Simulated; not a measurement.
# O6W2, BLYP: a self-consistent calculation at fixed positions

Program: an electronic-structure code (development build), plane waves with its own PAW datasets. The cell is strained, with displaced atoms. It was generated, and needn't be a real material.

## Input

Lengths are in Å, energies in eV and positions fractional. Keys for the starting density, mixing and convergence are left out.

```yaml
crystal:
  lattice:
    - [5.71736283, -0.01645163, 0.041502]
    - [-0.01645163, 5.81695517, -0.01406853]
    - [0.02796419, -0.00947943, 3.94873507]
  atoms:
    - { symbol: O, position: [0.25416082, 0.25178488, 0.48836343] }
    - { symbol: O, position: [0.7385501, 0.73775553, 0.51447211] }
    - { symbol: W, position: [0.25626281, 0.24440958, 0.93329611] }
    - { symbol: W, position: [0.75642748, 0.75979188, 0.07825109] }
    - { symbol: O, position: [0.99654306, 0.99773235, 0.00358285] }
    - { symbol: O, position: [0.51721639, 0.00689147, 0.96805578] }
    - { symbol: O, position: [0.49063085, 0.49197015, 0.02948262] }
    - { symbol: O, position: [0.02263008, 0.4954077, 0.01346999] }
kpoints:
  mp_grid: { grid: [3, 3, 5], shift: [0.5, 0.5, 0.5] }
magnetization:
  spin_polarized: false
scf:
  occupations: { method: gaussian, width: 0.0248 }
  lower_state_search: "off"
hamiltonian:
  pseudopotentials: { kind: paw }
  xc: blyp
basis:
  ecutwfc: 420
```

## Result

- Free energy: -24235.8708 eV per cell, -3029.4838 eV per atom (its zero depends on the PAW datasets)
- Energy extrapolated to zero smearing: -24235.8708 eV per cell
- Valence electrons: 64
- k-points at the start of the run: 23
- Spin: not polarised

Electrons near each atom are the smooth valence density's integral over a sphere (radii in Å: O 0.95, W 1.40). The spheres may overlap, only waves up to 11 Å⁻¹ are summed, and the values aren't ionic charges.

| Atom | Electrons |
|---|---|
| O 1 | 5.77 |
| O 2 | 5.79 |
| W 3 | 12.85 |
| W 4 | 12.77 |
| O 5 | 5.66 |
| O 6 | 5.63 |
| O 7 | 5.60 |
| O 8 | 5.60 |

Long-wave Fourier components of the smooth valence density, as its integral over the cell times exp(-iG·r), in electrons:

| h k l | d, Å | Re | Im |
|---|---|---|---|
| 0 1 0 | 5.817 | 0.52 | -0.68 |
| 1 0 0 | 5.717 | -0.57 | -0.44 |
| 1 -1 0 | 4.089 | 28.6 | 0.75 |
| 1 1 0 | 4.066 | -28.3 | 2.56 |
| 0 0 1 | 3.948 | 26.1 | -0.96 |
| 0 1 -1 | 3.274 | -4.99 | -2.66 |
| 1 0 1 | 3.271 | 6.47 | -1.41 |
| 0 1 1 | 3.260 | 7.12 | 1.22 |
| 1 0 -1 | 3.227 | -5.21 | 0.31 |
| 0 2 0 | 2.908 | -4.74 | 0.31 |
| 1 -1 1 | 2.860 | 3.69 | -0.91 |
| 2 0 0 | 2.858 | -4.90 | -0.75 |
| 1 1 1 | 2.842 | -2.86 | 1.84 |
| 1 1 -1 | 2.823 | -3.56 | 3.87 |

This state isn't known to be the ground state.
